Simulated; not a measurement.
# I4P6Cl2, PBE with spin-orbit coupling: a self-consistent calculation at fixed positions

Program: an electronic-structure code (development build), plane waves with its own PAW datasets. The cell is a known structure type with other elements put in, at an estimated volume. It was generated, and needn't be a real material.

## Input

Lengths are in Å, energies in eV and positions fractional. Keys for the starting density, mixing and convergence are left out.

```yaml
crystal:
  lattice:
    - [4.404317, 4.965289, 0.0]
    - [4.404317, -4.965289, 0.0]
    - [1.564619, 0.0, -8.202011]
  atoms:
    - { symbol: I, position: [0.149, 0.851, 0.0] }
    - { symbol: I, position: [0.851, 0.149, 0.5] }
    - { symbol: I, position: [0.638, 0.35, 0.92] }
    - { symbol: I, position: [0.35, 0.638, 0.42] }
    - { symbol: P, position: [0.162, 0.07, 0.682] }
    - { symbol: P, position: [0.07, 0.162, 0.182] }
    - { symbol: P, position: [0.038, 0.446, 0.962] }
    - { symbol: P, position: [0.446, 0.038, 0.462] }
    - { symbol: P, position: [0.411, 0.321, 0.24] }
    - { symbol: P, position: [0.321, 0.411, 0.74] }
    - { symbol: Cl, position: [0.598, 0.908, 0.004] }
    - { symbol: Cl, position: [0.908, 0.598, 0.504] }
kpoints:
  mp_grid: { grid: [3, 3, 3], shift: [0.0, 0.0, 0.5] }
magnetization:
  noncollinear: true
  spin_orbit: true
scf:
  occupations: { method: gaussian, width: 0.0856 }
hamiltonian:
  pseudopotentials: { kind: paw_fr }
  xc: pbe
basis:
  ecutwfc: 420
```

## Result

- Free energy: -36750.8744 eV per cell, -3062.5729 eV per atom (its zero depends on the PAW datasets)
- Energy extrapolated to zero smearing: -36750.8559 eV per cell
- Valence electrons: 112
- k-points at the start of the run: 10
- Spin: spinor wavefunctions, with every site's spin moment under 0.01 μB

Electrons near each atom are the smooth valence density's integral over a sphere (radii in Å: I 1.40, P 1.39, Cl 1.28). The spheres may overlap, only waves up to 11 Å⁻¹ are summed, and the values aren't ionic charges.

| Atom | Electrons |
|---|---|
| I 1 | 14.97 |
| I 2 | 14.97 |
| I 3 | 14.97 |
| I 4 | 14.97 |
| P 5 | 4.12 |
| P 6 | 4.12 |
| P 7 | 4.18 |
| P 8 | 4.18 |
| P 9 | 4.12 |
| P 10 | 4.12 |
| Cl 11 | 6.12 |
| Cl 12 | 6.12 |

Long-wave Fourier components of the smooth valence density, as its integral over the cell times exp(-iG·r), in electrons:

| h k l | d, Å | Re | Im |
|---|---|---|---|
| 0 1 0 | 6.524 | 0.10 | -6.55 |
| 1 0 0 | 6.524 | 0.10 | -6.55 |
| 0 1 1 | 5.498 | 11.4 | 0.37 |
| 1 0 1 | 5.498 | -11.4 | -0.37 |
| 1 -1 0 | 4.965 | -12.8 | 0.00 |
| 0 1 -1 | 4.787 | -4.57 | 3.57 |
| 1 0 -1 | 4.787 | 4.57 | -3.57 |
| 1 1 0 | 4.326 | 34.9 | 1.72 |
| 1 -1 1 | 4.248 | 11.2 | -32.2 |
| 1 -1 -1 | 4.248 | -11.2 | -32.2 |
| 0 0 2 | 4.101 | 43.9 | 18.3 |
| 0 1 2 | 3.717 | 5.68 | -5.41 |
| 1 0 2 | 3.717 | 5.68 | -5.41 |
| 1 1 2 | 3.301 | 18.3 | 16.0 |

This state isn't known to be the ground state.
